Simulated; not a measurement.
# Au2Lu2AgCd, a composed functional: a self-consistent calculation at fixed positions

Program: an electronic-structure code (development build), plane waves with its own PAW datasets. The cell is a stack of two films. It was generated, and needn't be a real material.

## Input

Lengths are in Å, energies in eV and positions fractional. Keys for the starting density, mixing and convergence are left out.

```yaml
crystal:
  lattice:
    - [3.547426, -0.054043, -0.060772]
    - [-0.054043, 3.345851, -0.009521]
    - [-0.197358, -0.030919, 11.20123]
  atoms:
    - { symbol: Au, position: [0.237867, 0.911367, 0.084548] }
    - { symbol: Au, position: [0.231535, 0.920267, 0.409466] }
    - { symbol: Lu, position: [0.74053, 0.420266, 0.248261] }
    - { symbol: Lu, position: [0.738389, 0.398546, 0.584265] }
    - { symbol: Ag, position: [0.920785, 0.174811, 0.923385] }
    - { symbol: Cd, position: [0.412597, 0.687556, 0.782769] }
kpoints:
  mp_grid: { grid: [5, 5, 2], shift: [0.0, 0.5, 0.5] }
magnetization:
  spin_polarized: false
scf:
  occupations: { method: cold, width: 0.0299 }
  lower_state_search: "off"
hamiltonian:
  pseudopotentials: { kind: paw }
  xc: { exchange: { pbe: 0.47, rpbe: 0.53 }, correlation: lyp }
basis:
  ecutwfc: 420
```

## Result

- Free energy: -71588.7541 eV per cell, -11931.4590 eV per atom (its zero depends on the PAW datasets)
- Energy extrapolated to zero smearing: -71588.7541 eV per cell
- Valence electrons: 127
- k-points at the start of the run: 25
- Spin: not polarised

Electrons near each atom are the smooth valence density's integral over a sphere (radii in Å: Au 1.40, Lu 1.40, Ag 1.40, Cd 1.40). The spheres may overlap, only waves up to 11 Å⁻¹ are summed, and the values aren't ionic charges.

| Atom | Electrons |
|---|---|
| Au 1 | 18.04 |
| Au 2 | 17.93 |
| Lu 3 | 22.85 |
| Lu 4 | 22.86 |
| Ag 5 | 18.28 |
| Cd 6 | 18.85 |

Long-wave Fourier components of the smooth valence density, as its integral over the cell times exp(-iG·r), in electrons:

| h k l | d, Å | Re | Im |
|---|---|---|---|
| 0 0 1 | 11.196 | 0.06 | -3.62 |
| 0 0 2 | 5.598 | -2.89 | 1.74 |
| 0 0 3 | 3.732 | -5.77 | 12.7 |
| 1 0 0 | 3.545 | -0.28 | 9.66 |
| 1 0 -1 | 3.414 | 8.97 | -4.12 |
| 1 0 1 | 3.346 | 8.81 | -18.9 |
| 0 1 0 | 3.345 | -7.70 | -5.33 |
| 0 1 -1 | 3.210 | 20.2 | 7.18 |
| 0 1 1 | 3.199 | 12.3 | -3.51 |
| 1 0 -2 | 3.043 | 4.95 | -15.7 |
| 1 0 2 | 2.949 | 31.3 | -3.18 |
| 0 1 -2 | 2.879 | 29.0 | -24.2 |
| 0 1 2 | 2.863 | 20.2 | 6.20 |
| 0 0 4 | 2.799 | -0.45 | -12.4 |

This state isn't known to be the ground state.
